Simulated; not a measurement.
# GaTe, r2SCAN: a self-consistent calculation at fixed positions

Program: an electronic-structure code (development build), plane waves with its own PAW datasets. The cell is a known structure type with other elements put in, at an estimated volume. It was generated, and needn't be a real material.

## Input

Lengths are in Å, energies in eV and positions fractional. Keys for the starting density, mixing and convergence are left out.

```yaml
crystal:
  lattice:
    - [0.0, 2.95684, 2.95684]
    - [2.95684, 0.0, 2.95684]
    - [2.95684, 2.95684, 0.0]
  atoms:
    - { symbol: Ga, position: [0.0, 0.0, 0.0] }
    - { symbol: Te, position: [0.5, 0.5, 0.5] }
kpoints:
  mp_grid: { grid: [5, 5, 5], shift: [0.0, 0.0, 0.0] }
magnetization:
  spin_polarized: false
scf:
  occupations: { method: gaussian, width: 0.011 }
  lower_state_search: "off"
hamiltonian:
  pseudopotentials: { kind: paw }
  xc: r2scan
basis:
  ecutwfc: 500
```

## Result

- Free energy: -10785.4646 eV per cell, -5392.7323 eV per atom (its zero depends on the PAW datasets)
- Energy extrapolated to zero smearing: -10785.4642 eV per cell
- Valence electrons: 29
- k-points at the start of the run: 10
- Spin: not polarised

Electrons near each atom are the smooth valence density's integral over a sphere (radii in Å: Ga 1.40, Te 1.40). The spheres may overlap, only waves up to 11 Å⁻¹ are summed, and the values aren't ionic charges.

| Atom | Electrons |
|---|---|
| Ga 1 | 11.83 |
| Te 2 | 14.02 |

Long-wave Fourier components of the smooth valence density, as the integral over the cell of the density times exp(-iG·r), in electrons:

| h k l | d, Å | Re | Im |
|---|---|---|---|
| 0 0 1 | 3.414 | -0.76 | 0.00 |
| 0 1 0 | 3.414 | -0.76 | 0.00 |
| 1 0 0 | 3.414 | -0.76 | 0.00 |
| 1 1 1 | 3.414 | -0.76 | 0.00 |
| 0 1 1 | 2.957 | 18.2 | 0.00 |
| 1 0 1 | 2.957 | 18.2 | 0.00 |
| 1 1 0 | 2.957 | 18.2 | 0.00 |
| 0 1 -1 | 2.091 | 13.5 | 0.00 |
| 1 0 -1 | 2.091 | 13.5 | 0.00 |
| 1 1 2 | 2.091 | 13.5 | 0.00 |
| 1 -1 0 | 2.091 | 13.5 | 0.00 |
| 1 2 1 | 2.091 | 13.5 | 0.00 |
| 2 1 1 | 2.091 | 13.5 | 0.00 |
| 1 1 -1 | 1.783 | 1.27 | 0.00 |

This state isn't known to be the ground state.
